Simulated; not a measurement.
# Te6Nb3, a composed functional: a self-consistent calculation at fixed positions

Program: an electronic-structure code (development build), plane waves with its own PAW datasets. The cell is a known structure type with other elements put in, then strained and with its atoms displaced. It was generated, and needn't be a real material.

## Input

Lengths are in Å, energies in eV and positions fractional. Keys for the starting density, mixing and convergence are left out.

```yaml
crystal:
  lattice:
    - [-0.055994, 3.64407, -0.015166]
    - [3.193812, -1.897729, 6.820166]
    - [6.505682, -0.072382, -6.747713]
  atoms:
    - { symbol: Te, position: [0.029808, 0.015165, 0.677927] }
    - { symbol: Te, position: [0.989945, 0.997702, 0.301076] }
    - { symbol: Nb, position: [0.607348, 0.297307, 0.297054] }
    - { symbol: Nb, position: [0.371213, 0.739282, 0.723314] }
    - { symbol: Te, position: [0.302181, 0.569358, 0.368016] }
    - { symbol: Te, position: [0.733604, 0.4108, 0.617392] }
    - { symbol: Nb, position: [0.976953, 0.004933, 0.989871] }
    - { symbol: Te, position: [0.627263, 0.28018, 0.0232] }
    - { symbol: Te, position: [0.398865, 0.700948, 0.986057] }
kpoints:
  mp_grid: { grid: [4, 2, 1], shift: [0, 0, 0] }
magnetization:
  spin_polarized: false
scf:
  occupations: { method: fermi_dirac }
hamiltonian:
  pseudopotentials: { kind: paw }
  xc:
    exchange: pbe
    correlation: pbe
    exx: [{ coeff: 0.324, omega: 1.113 }, { coeff: 0.033 }]
basis:
  ecutwfc: 420
```

## Result

The hybrid ran on the mesh above. Its free energy and density were then corrected to a 5×3×2 mesh, by adding the change that a PBE run showed between the two meshes.

- Free energy: -55577.0424 eV per cell, -6175.2269 eV per atom (its zero depends on the PAW datasets)
- Valence electrons: 135
- k-points at the start of the run: 6
- Spin: not polarised

Electrons near each atom are the smooth valence density's integral over a sphere (radii in Å: Te 1.40, Nb 1.40). The spheres may overlap, only waves up to 11 Å⁻¹ are summed, and the values aren't ionic charges.

| Atom | Electrons |
|---|---|
| Te 1 | 14.08 |
| Te 2 | 14.09 |
| Nb 3 | 11.51 |
| Nb 4 | 11.24 |
| Te 5 | 14.24 |
| Te 6 | 14.11 |
| Nb 7 | 11.35 |
| Te 8 | 14.35 |
| Te 9 | 14.20 |

Long-wave Fourier components of the smooth valence density, as its integral over the cell times exp(-iG·r), in electrons:

| h k l | d, Å | Re | Im |
|---|---|---|---|
| 0 0 1 | 8.742 | 3.69 | -1.44 |
| 0 1 0 | 7.005 | 3.68 | -3.02 |
| 0 1 -1 | 6.791 | 25.9 | -1.13 |
| 0 1 1 | 4.701 | -0.96 | 5.62 |
| 0 1 -2 | 4.510 | -0.94 | 0.91 |
| 0 0 2 | 4.371 | -0.90 | -0.25 |
| 0 2 -1 | 3.752 | -20.2 | -1.84 |
| 1 -1 0 | 3.550 | 5.44 | 1.77 |
| 0 2 0 | 3.503 | 7.44 | 0.47 |
| 1 0 0 | 3.502 | -3.26 | 0.92 |
| 0 2 -2 | 3.396 | -27.3 | -4.27 |
| 1 0 -1 | 3.386 | -9.67 | -0.93 |
| 1 -1 1 | 3.369 | -3.03 | -0.08 |
| 0 1 2 | 3.223 | -17.9 | -4.26 |

This state isn't known to be the ground state.
